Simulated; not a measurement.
# Ti2Si2Gd2, PBE +U: a self-consistent calculation at fixed positions

Program: an electronic-structure code (development build), plane waves with its own PAW datasets. The cell is a known structure type with other elements put in, at an estimated volume. It was generated, and needn't be a real material.

## Input

Lengths are in Å, energies in eV and positions fractional. Keys for the starting density, mixing and convergence are left out.

```yaml
crystal:
  lattice:
    - [4.0961913, 0.0, 0.0]
    - [0.0, 4.0961913, 0.0]
    - [0.0, 0.0, 7.70947186]
  atoms:
    - { symbol: Ti, position: [0.75, 0.25, 0.0], spin: 1.0 }
    - { symbol: Ti, position: [0.25, 0.75, 0.0], spin: 1.0 }
    - { symbol: Si, position: [0.25, 0.25, 0.2324] }
    - { symbol: Si, position: [0.75, 0.75, 0.7676] }
    - { symbol: Gd, position: [0.25, 0.25, 0.6519], spin: 7.0 }
    - { symbol: Gd, position: [0.75, 0.75, 0.3481], spin: 7.0 }
kpoints:
  mp_grid: { grid: [5, 5, 3], shift: [0.5, 0.5, 0.0] }
magnetization:
  spin_polarized: true
scf:
  occupations: { method: fermi_dirac }
hamiltonian:
  pseudopotentials: { kind: paw }
  xc: pbe
  hubbard:
    projectors: atomic
    sites:
      - { species: Gd, l: f, u_eff: 6.4 }
      - { species: Ti, l: d, u_eff: 2.56 }
basis:
  ecutwfc: 420
```

## Result

- Free energy: -24933.5714 eV per cell, -4155.5952 eV per atom (its zero depends on the PAW datasets)
- Energy extrapolated to zero smearing: -24933.5136 eV per cell
- Valence electrons: 68
- k-points at the start of the run: 12
- Spin: collinear
- Total spin moment of the cell: about 19.1 μB

Electrons near each atom are the smooth valence density's integral over a sphere (radii in Å: Ti 1.40, Si 1.40, Gd 1.40). The spheres may overlap, only waves up to 11 Å⁻¹ are summed, and the values aren't ionic charges. The spin moments are the program's own, from other spheres that don't overlap.

| Atom | Electrons | Spin moment, μB |
|---|---|---|
| Ti 1 | 10.88 | 1.33 |
| Ti 2 | 10.88 | 1.33 |
| Si 3 | 3.43 | -0.12 |
| Si 4 | 3.43 | -0.12 |
| Gd 5 | 15.70 | 7.31 |
| Gd 6 | 15.70 | 7.31 |

Long-wave Fourier components of the smooth valence density, as its integral over the cell times exp(-iG·r), in electrons:

| h k l | d, Å | Re | Im |
|---|---|---|---|
| 0 0 1 | 7.710 | 3.90 | 0.00 |
| 0 0 2 | 3.855 | 5.10 | 0.00 |
| 0 1 1 | 3.617 | 16.1 | 0.00 |
| 0 1 -1 | 3.617 | -16.1 | 0.00 |
| 1 0 1 | 3.617 | 16.1 | 0.00 |
| 1 0 -1 | 3.617 | -16.1 | 0.00 |
| 1 1 0 | 2.896 | -7.87 | 0.00 |
| 1 -1 0 | 2.896 | 7.87 | 0.00 |
| 0 1 2 | 2.807 | -18.8 | 0.00 |
| 0 1 -2 | 2.807 | 18.8 | 0.00 |
| 1 0 2 | 2.807 | -18.8 | 0.00 |
| 1 0 -2 | 2.807 | 18.8 | 0.00 |
| 1 1 1 | 2.711 | 24.1 | 0.00 |
| 1 1 -1 | 2.711 | 24.1 | 0.00 |

This state isn't known to be the ground state.
